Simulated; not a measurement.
# Tl3Se3As, r2SCAN: a self-consistent calculation at fixed positions

Program: an electronic-structure code (development build), plane waves with its own PAW datasets. The cell is strained, with displaced atoms. It was generated, and needn't be a real material.

## Input

Lengths are in Å, energies in eV and positions fractional. Keys for the starting density, mixing and convergence are left out.

```yaml
crystal:
  lattice:
    - [5.12943, 2.737878, 2.381812]
    - [-5.13745, 2.815461, 2.305069]
    - [0.063179, -5.643678, 2.45228]
  atoms:
    - { symbol: Tl, position: [0.205267, 0.203723, 0.587513] }
    - { symbol: Tl, position: [0.595093, 0.212715, 0.208655] }
    - { symbol: Tl, position: [0.210984, 0.592714, 0.212605] }
    - { symbol: Se, position: [0.650599, 0.645512, 0.031986] }
    - { symbol: Se, position: [0.037387, 0.650923, 0.651149] }
    - { symbol: Se, position: [0.651038, 0.036599, 0.664281] }
    - { symbol: As, position: [0.743075, 0.743693, 0.744344] }
kpoints:
  mp_grid: { grid: [3, 4, 3], shift: [0.5, 0.0, 0.5] }
magnetization:
  spin_polarized: false
scf:
  occupations: { method: cold, width: 0.0277 }
  lower_state_search: "off"
hamiltonian:
  pseudopotentials: { kind: paw }
  xc: r2scan
basis:
  ecutwfc: 500
```

## Result

- Free energy: -55675.4266 eV per cell, -7953.6324 eV per atom (its zero depends on the PAW datasets)
- Energy extrapolated to zero smearing: -55675.4266 eV per cell
- Valence electrons: 102
- k-points at the start of the run: 19
- Spin: not polarised

Electrons near each atom are the smooth valence density's integral over a sphere (radii in Å: Tl 1.40, Se 1.40, As 1.40). The spheres may overlap, only waves up to 11 Å⁻¹ are summed, and the values aren't ionic charges.

| Atom | Electrons |
|---|---|
| Tl 1 | 11.17 |
| Tl 2 | 11.18 |
| Tl 3 | 11.18 |
| Se 4 | 15.15 |
| Se 5 | 15.05 |
| Se 6 | 15.06 |
| As 7 | 14.50 |

Long-wave Fourier components of the smooth valence density, as the integral over the cell of the density times exp(-iG·r), in electrons:

| h k l | d, Å | Re | Im |
|---|---|---|---|
| 1 0 0 | 5.518 | -6.54 | 18.3 |
| 0 0 1 | 5.513 | -5.89 | 18.9 |
| 0 1 0 | 5.480 | -6.93 | 18.0 |
| 1 -1 0 | 5.133 | 0.83 | -0.40 |
| 0 1 -1 | 4.956 | 1.67 | -1.24 |
| 1 0 -1 | 4.893 | 0.89 | 1.82 |
| 1 -1 1 | 3.797 | 11.1 | 9.91 |
| 1 -1 -1 | 3.717 | 11.9 | -9.54 |
| 1 1 -1 | 3.586 | 12.0 | 10.9 |
| 1 0 1 | 3.339 | -26.6 | 20.9 |
| 0 1 1 | 3.302 | -25.0 | 20.4 |
| 1 1 0 | 3.256 | -23.5 | 19.3 |
| 2 -1 0 | 3.039 | -5.39 | 3.48 |
| 1 -2 0 | 3.019 | -5.76 | -2.91 |

This state isn't known to be the ground state.
